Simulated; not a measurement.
# SbPr, PBE: a self-consistent calculation at fixed positions

Program: an electronic-structure code (development build), plane waves with its own PAW datasets. The cell is a crystal's, with a point defect. It was generated, and needn't be a real material.

## Input

Lengths are in Å, energies in eV and positions fractional. Keys for the starting density, mixing and convergence are left out.

```yaml
crystal:
  lattice:
    - [0.002579, 3.29115, 3.265619]
    - [3.324466, -0.037381, 3.305579]
    - [3.187276, 3.19392, 0.099809]
  atoms:
    - { symbol: Sb, position: [0.050908, 0.921304, 0.014911] }
    - { symbol: Pr, position: [0.434979, 0.511582, 0.502307] }
kpoints:
  mp_grid: { grid: [5, 5, 5], shift: [0.5, 0.0, 0.0] }
magnetization:
  spin_polarized: false
scf:
  occupations: { method: fermi_dirac }
  lower_state_search: "off"
hamiltonian:
  pseudopotentials: { kind: paw }
  xc: pbe
basis:
  ecutwfc: 420
```

## Result

- Free energy: -13420.2007 eV per cell, -6710.1003 eV per atom (its zero depends on the PAW datasets)
- Energy extrapolated to zero smearing: -13419.9401 eV per cell
- Valence electrons: 28
- k-points at the start of the run: 63
- Spin: not polarised

Electrons near each atom are the smooth valence density's integral over a sphere (radii in Å: Sb 1.40, Pr 1.40). The spheres may overlap, only waves up to 11 Å⁻¹ are summed, and the values aren't ionic charges.

| Atom | Electrons |
|---|---|
| Sb 1 | 13.28 |
| Pr 2 | 10.41 |

Long-wave Fourier components of the smooth valence density, as its integral over the cell times exp(-iG·r), in electrons:

| h k l | d, Å | Re | Im |
|---|---|---|---|
| 0 1 0 | 3.834 | 1.99 | 5.65 |
| 1 1 1 | 3.777 | 3.61 | -1.47 |
| 1 0 0 | 3.772 | 3.34 | -6.29 |
| 0 0 1 | 3.624 | 3.22 | -0.87 |
| 1 0 1 | 3.259 | 14.4 | -1.47 |
| 0 1 1 | 3.250 | 14.9 | 3.18 |
| 1 1 0 | 3.233 | 15.1 | 3.67 |
| 1 -1 0 | 2.351 | 8.07 | -3.36 |
| 1 2 1 | 2.344 | 9.41 | 4.70 |
| 2 1 1 | 2.318 | 9.35 | 0.77 |
| 0 1 -1 | 2.273 | 9.02 | 3.53 |
| 1 1 2 | 2.255 | 9.86 | 0.93 |
| 1 0 -1 | 2.244 | 9.54 | -0.11 |
| 0 2 1 | 2.003 | 1.12 | 4.95 |

This state isn't known to be the ground state.
